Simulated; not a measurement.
# Ca4Cu2C4, r2SCAN: a self-consistent calculation at fixed positions

Program: an electronic-structure code (development build), plane waves with its own PAW datasets. The cell is a known structure type with other elements put in, at an estimated volume. It was generated, and needn't be a real material.

## Input

Lengths are in Å, energies in eV and positions fractional. Keys for the starting density, mixing and convergence are left out.

```yaml
crystal:
  lattice:
    - [3.795659, 0.0, 0.0]
    - [1.89783, -7.272622, 0.0]
    - [0.0, 0.0, -6.373831]
  atoms:
    - { symbol: Ca, position: [0.2991, 0.4018, 0.42792] }
    - { symbol: Ca, position: [0.7009, 0.5982, 0.92792] }
    - { symbol: Ca, position: [0.46511, 0.06978, 0.76894] }
    - { symbol: Ca, position: [0.53489, 0.93022, 0.26894] }
    - { symbol: Cu, position: [0.09901, 0.80198, 0.60833] }
    - { symbol: Cu, position: [0.90099, 0.19802, 0.10833] }
    - { symbol: C, position: [0.06242, 0.87516, 0.97878] }
    - { symbol: C, position: [0.93758, 0.12484, 0.47878] }
    - { symbol: C, position: [0.32034, 0.35932, 0.0047] }
    - { symbol: C, position: [0.67966, 0.64068, 0.5047] }
kpoints:
  mp_grid: { grid: [5, 3, 3], shift: [0.0, 0.0, 0.5] }
magnetization:
  spin_polarized: false
scf:
  occupations: { method: fermi_dirac }
  lower_state_search: "off"
hamiltonian:
  pseudopotentials: { kind: paw }
  xc: r2scan
basis:
  ecutwfc: 500
```

## Result

- Free energy: -21548.1903 eV per cell, -2154.8190 eV per atom (its zero depends on the PAW datasets)
- Energy extrapolated to zero smearing: -21548.0240 eV per cell
- Valence electrons: 94
- k-points at the start of the run: 16
- Spin: not polarised

Electrons near each atom are the smooth valence density's integral over a sphere (radii in Å: Ca 1.40, Cu 1.40, C 1.06). The spheres may overlap, only waves up to 11 Å⁻¹ are summed, and the values aren't ionic charges.

| Atom | Electrons |
|---|---|
| Ca 1 | 8.49 |
| Ca 2 | 8.49 |
| Ca 3 | 8.55 |
| Ca 4 | 8.55 |
| Cu 5 | 18.40 |
| Cu 6 | 18.40 |
| C 7 | 3.36 |
| C 8 | 3.36 |
| C 9 | 3.37 |
| C 10 | 3.37 |

Long-wave Fourier components of the smooth valence density, as its integral over the cell times exp(-iG·r), in electrons:

| h k l | d, Å | Re | Im |
|---|---|---|---|
| 0 1 0 | 7.273 | 13.7 | 0.00 |
| 0 1 1 | 4.793 | -18.4 | -18.2 |
| 0 1 -1 | 4.793 | 18.4 | -18.2 |
| 1 0 0 | 3.673 | 11.7 | 0.00 |
| 1 1 0 | 3.673 | 11.7 | 0.00 |
| 0 2 0 | 3.636 | -13.4 | 0.00 |
| 0 0 2 | 3.187 | 12.0 | -16.0 |
| 1 0 1 | 3.182 | 8.63 | 16.8 |
| 1 0 -1 | 3.182 | -8.63 | 16.8 |
| 1 1 1 | 3.182 | -8.63 | -16.8 |
| 1 1 -1 | 3.182 | 8.63 | -16.8 |
| 0 2 1 | 3.159 | 1.88 | -15.1 |
| 0 2 -1 | 3.159 | -1.88 | -15.1 |
| 1 2 0 | 2.989 | -2.17 | 0.00 |

This state isn't known to be the ground state.
